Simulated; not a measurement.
# Be2HgSe4, LDA with spin-orbit coupling: a self-consistent calculation at fixed positions

Program: an electronic-structure code (development build), plane waves with its own PAW datasets. The cell is a known structure type with other elements put in, at an estimated volume, with no exact symmetry. It was generated, and needn't be a real material.

## Input

Lengths are in Å, energies in eV and positions fractional. Keys for the starting density, mixing and convergence are left out.

```yaml
crystal:
  lattice:
    - [-0.01687766, 5.52321836, -0.03659183]
    - [5.49446771, -0.01687766, 0.06234087]
    - [2.68052106, 2.78737503, -5.24713694]
  atoms:
    - { symbol: Be, position: [0.465236, 0.505557, 0.978877] }
    - { symbol: Hg, position: [0.028732, 0.082471, 0.959502] }
    - { symbol: Be, position: [0.746055, 0.25813, 0.499883] }
    - { symbol: Se, position: [0.409067, 0.420522, 0.752236] }
    - { symbol: Se, position: [0.556558, 0.144362, 0.279863] }
    - { symbol: Se, position: [0.891244, 0.852012, 0.691457] }
    - { symbol: Se, position: [0.138623, 0.628277, 0.262179] }
kpoints:
  mp_grid: { grid: [4, 4, 4], shift: [0.0, 0.0, 0.0] }
magnetization:
  noncollinear: true
  spin_orbit: true
scf:
  occupations: { method: fermi_dirac, width: 0.1372 }
hamiltonian:
  pseudopotentials: { kind: paw_fr }
  xc: lda
basis:
  ecutwfc: 420
```

## Result

- Free energy: -35271.9139 eV per cell, -5038.8448 eV per atom (its zero depends on the PAW datasets)
- Energy extrapolated to zero smearing: -35271.7604 eV per cell
- Valence electrons: 88
- k-points at the start of the run: 36
- Spin: spinor wavefunctions, with every site's spin moment under 0.01 μB

Electrons near each atom are the smooth valence density's integral over a sphere (radii in Å: Be 1.31, Hg 1.40, Se 1.40). The spheres may overlap, only waves up to 11 Å⁻¹ are summed, and the values aren't ionic charges.

| Atom | Electrons |
|---|---|
| Be 1 | 2.42 |
| Hg 2 | 18.71 |
| Be 3 | 1.68 |
| Se 4 | 15.42 |
| Se 5 | 14.89 |
| Se 6 | 14.82 |
| Se 7 | 14.90 |

Long-wave Fourier components of the smooth valence density, as its integral over the cell times exp(-iG·r), in electrons:

| h k l | d, Å | Re | Im |
|---|---|---|---|
| 0 0 1 | 5.259 | 7.89 | 3.74 |
| 1 0 1 | 4.916 | 6.69 | -1.44 |
| 0 1 0 | 4.915 | 8.15 | -5.76 |
| 1 0 0 | 4.864 | 10.0 | -6.49 |
| 0 1 1 | 4.825 | 6.36 | -9.18 |
| 1 -1 0 | 3.906 | 15.5 | -2.79 |
| 1 1 1 | 3.883 | 15.6 | -5.61 |
| 1 -1 1 | 3.174 | 7.51 | 51.5 |
| 1 1 0 | 3.134 | 13.7 | 34.5 |
| 1 1 2 | 3.114 | 12.2 | -41.5 |
| 1 -1 -1 | 3.099 | 16.0 | -38.3 |
| 0 1 -1 | 2.986 | 8.68 | -7.77 |
| 1 0 2 | 2.977 | 21.3 | 1.08 |
| 1 0 -1 | 2.942 | 13.8 | -9.93 |

This state isn't known to be the ground state.
